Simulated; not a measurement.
# Sr4Pd4Al2, a composed functional: a self-consistent calculation at fixed positions

Program: an electronic-structure code (development build), plane waves with its own PAW datasets. The cell is strained, with displaced atoms. It was generated, and needn't be a real material.

## Input

Lengths are in Å, energies in eV and positions fractional. Keys for the starting density, mixing and convergence are left out.

```yaml
crystal:
  lattice:
    - [-5.215383, 0.138294, 2.978369]
    - [5.162412, 0.030366, 2.88709]
    - [-0.107228, 7.919507, 3.150156]
  atoms:
    - { symbol: Sr, position: [0.269132, 0.627032, 0.128835] }
    - { symbol: Sr, position: [0.707641, 0.389209, 0.914897] }
    - { symbol: Sr, position: [0.424588, 0.597685, 0.598128] }
    - { symbol: Sr, position: [0.155847, 0.984507, 0.407391] }
    - { symbol: Pd, position: [0.728704, 0.065189, 0.223517] }
    - { symbol: Pd, position: [0.315784, 0.96124, 0.762841] }
    - { symbol: Pd, position: [0.842535, 0.01401, 0.75072] }
    - { symbol: Pd, position: [0.734173, 0.581433, 0.27188] }
    - { symbol: Al, position: [0.011673, 0.979768, 0.00742] }
    - { symbol: Al, position: [0.737011, 0.261991, 0.505779] }
kpoints:
  mp_grid: { grid: [4, 4, 3], shift: [0.0, 0.5, 0.5] }
magnetization:
  spin_polarized: false
scf:
  occupations: { method: gaussian, width: 0.0138 }
  lower_state_search: "off"
hamiltonian:
  pseudopotentials: { kind: paw }
  xc: { exchange: { rpbe: 0.38, rpw86: 0.62 }, correlation: pbe }
basis:
  ecutwfc: 420
```

## Result

- Free energy: -43391.4333 eV per cell, -4339.1433 eV per atom (its zero depends on the PAW datasets)
- Energy extrapolated to zero smearing: -43391.4328 eV per cell
- Valence electrons: 118
- k-points at the start of the run: 24
- Spin: not polarised

Electrons near each atom are the smooth valence density's integral over a sphere (radii in Å: Sr 1.40, Pd 1.40, Al 1.40). The spheres may overlap, only waves up to 11 Å⁻¹ are summed, and the values aren't ionic charges.

| Atom | Electrons |
|---|---|
| Sr 1 | 8.11 |
| Sr 2 | 8.09 |
| Sr 3 | 8.11 |
| Sr 4 | 8.10 |
| Pd 5 | 17.33 |
| Pd 6 | 17.36 |
| Pd 7 | 17.26 |
| Pd 8 | 17.42 |
| Al 9 | 2.27 |
| Al 10 | 2.19 |

Long-wave Fourier components of the smooth valence density, as its integral over the cell times exp(-iG·r), in electrons:

| h k l | d, Å | Re | Im |
|---|---|---|---|
| 0 0 1 | 7.824 | 1.04 | -1.29 |
| 1 -1 0 | 5.188 | -2.07 | 0.40 |
| 1 0 1 | 4.970 | 22.1 | 5.69 |
| 0 1 1 | 4.874 | 1.11 | 18.7 |
| 1 0 0 | 4.799 | -4.79 | 21.2 |
| 0 1 0 | 4.764 | 22.9 | 7.51 |
| 1 -1 1 | 4.364 | -11.3 | -0.03 |
| 1 -1 -1 | 4.284 | -9.85 | 2.53 |
| 0 0 2 | 3.912 | -44.6 | 0.48 |
| 1 0 2 | 3.774 | -5.35 | -17.1 |
| 0 1 2 | 3.706 | -21.2 | -0.15 |
| 0 1 -1 | 3.565 | -3.98 | -24.1 |
| 1 0 -1 | 3.557 | -18.9 | 5.05 |
| 1 -1 2 | 3.154 | 24.9 | -0.24 |

This state isn't known to be the ground state.
